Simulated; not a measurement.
# Np2As2, PBE +U: a self-consistent calculation at fixed positions

Program: an electronic-structure code (development build), plane waves with its own PAW datasets. The cell is a known structure type with other elements put in, at an estimated volume. It was generated, and needn't be a real material.

## Input

Lengths are in Å, energies in eV and positions fractional. Keys for the starting density, mixing and convergence are left out.

```yaml
crystal:
  lattice:
    - [3.05576657, 3.05576657, 0.0]
    - [-3.05576657, 3.05576657, 0.0]
    - [0.0, 0.0, 6.11153313]
  atoms:
    - { symbol: Np, position: [0.0, 0.0, 0.0], spin: 4.0 }
    - { symbol: Np, position: [0.5, 0.5, 0.5], spin: 4.0 }
    - { symbol: As, position: [0.0, 0.0, 0.5] }
    - { symbol: As, position: [0.5, 0.5, 0.0] }
kpoints:
  mp_grid: { grid: [4, 4, 3], shift: [0.0, 0.0, 0.0] }
magnetization:
  spin_polarized: true
scf:
  occupations: { method: gaussian, width: 0.0461 }
hamiltonian:
  pseudopotentials: { kind: paw }
  xc: pbe
  hubbard:
    projectors: all-electron-ortho-atomic
    sites: [{ species: Np, l: f, u_eff: 4.07 }]
basis:
  ecutwfc: 420
```

## Result

- Free energy: -38842.9068 eV per cell, -9710.7267 eV per atom (its zero depends on the PAW datasets)
- Energy extrapolated to zero smearing: -38842.9063 eV per cell
- Valence electrons: 60
- k-points at the start of the run: 26 (the crystal's symmetry wasn't imposed)
- Spin: collinear
- Total spin moment of the cell: about 7.9 μB

Electrons near each atom are the smooth valence density's integral over a sphere (radii in Å: Np 1.40, As 1.40). The spheres may overlap, only waves up to 11 Å⁻¹ are summed, and the values aren't ionic charges. The spin moments are the program's own, from other spheres that don't overlap.

| Atom | Electrons | Spin moment, μB |
|---|---|---|
| Np 1 | 11.96 | 3.79 |
| Np 2 | 11.96 | 3.79 |
| As 3 | 14.16 | -0.15 |
| As 4 | 14.16 | -0.15 |

Long-wave Fourier components of the smooth valence density, as the integral over the cell of the density times exp(-iG·r), in electrons:

| h k l | d, Å | Re | Im |
|---|---|---|---|
| 0 1 1 | 3.529 | -6.36 | 0.00 |
| 0 1 -1 | 3.529 | -6.36 | 0.00 |
| 1 0 1 | 3.529 | -6.36 | 0.00 |
| 1 0 -1 | 3.529 | -6.36 | 0.00 |
| 1 1 0 | 3.056 | 33.9 | 0.00 |
| 1 -1 0 | 3.056 | 33.8 | 0.00 |
| 0 0 2 | 3.056 | 33.9 | 0.00 |
| 0 2 0 | 2.161 | 22.6 | 0.00 |
| 2 0 0 | 2.161 | 22.6 | 0.00 |
| 1 1 2 | 2.161 | 22.7 | 0.00 |
| 1 1 -2 | 2.161 | 22.7 | 0.00 |
| 1 -1 2 | 2.161 | 22.7 | 0.00 |
| 1 -1 -2 | 2.161 | 22.7 | 0.00 |
| 1 2 1 | 1.843 | -8.21 | 0.00 |

This state isn't known to be the ground state. An open f shell has many self-consistent states, and a run often ends in a higher one.
